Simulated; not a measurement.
# TeNi3O6, a composed functional: a self-consistent calculation at fixed positions

Program: an electronic-structure code (development build), plane waves with its own PAW datasets. The cell is a slab in vacuum. It was generated, and needn't be a real material.

## Input

Lengths are in Å, energies in eV and positions fractional. Keys for the starting density, mixing and convergence are left out.

```yaml
crystal:
  lattice:
    - [4.965538, 0.0, 0.0]
    - [-0.171562, 5.348068, 0.0]
    - [0.0, 0.0, 12.811744]
  atoms:
    - { symbol: Te, position: [0.986826, 0.687852, 0.086074] }
    - { symbol: Ni, position: [0.500864, 0.173583, 0.084897] }
    - { symbol: Ni, position: [0.027894, 0.24136, 0.200893] }
    - { symbol: O, position: [0.19154, 0.964973, 0.146661] }
    - { symbol: O, position: [0.659722, 0.814312, 0.052967] }
    - { symbol: O, position: [0.672836, 0.084108, 0.233793] }
    - { symbol: Ni, position: [0.498935, 0.737132, 0.205576] }
    - { symbol: O, position: [0.302586, 0.461956, 0.138825] }
    - { symbol: O, position: [0.835209, 0.571931, 0.238662] }
    - { symbol: O, position: [0.861606, 0.325549, 0.05482] }
kpoints:
  mp_grid: { grid: [4, 4, 1], shift: [0.5, 0.0, 0.0] }
magnetization:
  spin_polarized: false
scf:
  occupations: { method: gaussian, width: 0.0182 }
  lower_state_search: "off"
hamiltonian:
  pseudopotentials: { kind: paw }
  xc: { exchange: rpw86, correlation: vwn5 }
basis:
  ecutwfc: 420
```

## Result

- Free energy: -28261.2360 eV per cell, -2826.1236 eV per atom (its zero depends on the PAW datasets)
- Energy extrapolated to zero smearing: -28261.2337 eV per cell
- Valence electrons: 106
- k-points at the start of the run: 8
- Spin: not polarised

Electrons near each atom are the smooth valence density's integral over a sphere (radii in Å: Te 1.40, Ni 1.38, O 0.95). The spheres may overlap, only waves up to 11 Å⁻¹ are summed, and the values aren't ionic charges.

| Atom | Electrons |
|---|---|
| Te 1 | 14.69 |
| Ni 2 | 17.56 |
| Ni 3 | 17.98 |
| O 4 | 5.82 |
| O 5 | 5.76 |
| O 6 | 5.50 |
| Ni 7 | 17.71 |
| O 8 | 5.73 |
| O 9 | 5.58 |
| O 10 | 5.63 |

Long-wave Fourier components of the smooth valence density, as its integral over the cell times exp(-iG·r), in electrons:

| h k l | d, Å | Re | Im |
|---|---|---|---|
| 0 0 1 | 12.812 | 58.1 | -75.5 |
| 0 0 2 | 6.406 | -18.0 | -65.0 |
| 0 1 0 | 5.348 | 1.56 | -2.76 |
| 1 0 0 | 4.963 | -2.70 | 6.48 |
| 0 1 1 | 4.935 | 0.22 | -3.43 |
| 0 1 -1 | 4.935 | 3.26 | -2.05 |
| 1 0 1 | 4.628 | 0.01 | 4.23 |
| 1 0 -1 | 4.628 | -4.50 | 1.30 |
| 0 0 3 | 4.271 | -31.0 | -10.8 |
| 0 1 2 | 4.105 | -2.34 | -3.57 |
| 0 1 -2 | 4.105 | 4.74 | 0.44 |
| 1 0 2 | 3.923 | -4.77 | 4.77 |
| 1 0 -2 | 3.923 | 2.06 | 0.08 |
| 1 -1 0 | 3.697 | -8.96 | 7.90 |

This state isn't known to be the ground state.
